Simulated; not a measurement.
# Pd2Dy, PBE: a self-consistent calculation at fixed positions

Program: an electronic-structure code (development build), plane waves with its own PAW datasets. The cell matches entry 1542024 of the Crystallography Open Database, at 1.012 times its volume per atom.

## Input

Lengths are in Å, energies in eV and positions fractional. Keys for the starting density, mixing and convergence are left out.

```yaml
crystal:
  lattice:
    - [-2.02935286, 2.02935286, 4.94234279]
    - [2.02935286, -2.02935286, 4.94234279]
    - [2.02935286, 2.02935286, -4.94234279]
  atoms:
    - { symbol: Pd, position: [0.75, 0.25, 0.5] }
    - { symbol: Pd, position: [0.25, 0.75, 0.5] }
    - { symbol: Dy, position: [0.0, 0.0, 0.0] }
kpoints:
  mp_grid: { grid: [5, 5, 6], shift: [0.0, 0.0, 0.0] }
magnetization:
  spin_polarized: true
scf:
  occupations: { method: fermi_dirac }
hamiltonian:
  pseudopotentials: { kind: paw }
  xc: pbe
basis:
  ecutwfc: 420
```

## Result

- Free energy: -24552.1331 eV per cell, -8184.0444 eV per atom (its zero depends on the PAW datasets)
- Energy extrapolated to zero smearing: -24552.0335 eV per cell
- Valence electrons: 56
- k-points at the start of the run: 48
- Spin: collinear
- Total spin moment of the cell: about 4.7 μB

Electrons near each atom are the smooth valence density's integral over a sphere (radii in Å: Pd 1.40, Dy 1.40). The spheres may overlap, only waves up to 11 Å⁻¹ are summed, and the values aren't ionic charges. The spin moments are the program's own, from other spheres that don't overlap.

| Atom | Electrons | Spin moment, μB |
|---|---|---|
| Pd 1 | 17.12 | 0.00 |
| Pd 2 | 17.12 | 0.00 |
| Dy 3 | 17.65 | 4.59 |

Long-wave Fourier components of the smooth valence density, as its integral over the cell times exp(-iG·r), in electrons:

| h k l | d, Å | Re | Im |
|---|---|---|---|
| 1 1 -1 | 4.942 | -14.3 | 0.00 |
| 0 1 0 | 3.755 | 14.4 | 0.00 |
| 0 1 -1 | 3.755 | 14.4 | 0.00 |
| 1 0 0 | 3.755 | 14.4 | 0.00 |
| 1 0 -1 | 3.755 | 14.4 | 0.00 |
| 0 0 1 | 2.870 | -10.1 | 0.00 |
| 1 -1 0 | 2.870 | -10.1 | 0.00 |
| 1 2 -2 | 2.558 | 11.1 | 0.00 |
| 1 2 -1 | 2.558 | 11.1 | 0.00 |
| 2 1 -2 | 2.558 | 11.1 | 0.00 |
| 2 1 -1 | 2.558 | 11.1 | 0.00 |
| 0 2 -1 | 2.482 | 30.4 | 0.00 |
| 1 1 0 | 2.482 | 30.4 | 0.00 |
| 1 1 -2 | 2.482 | 30.4 | 0.00 |

This state isn't known to be the ground state. An open f shell has many self-consistent states, and a run often ends in a higher one.
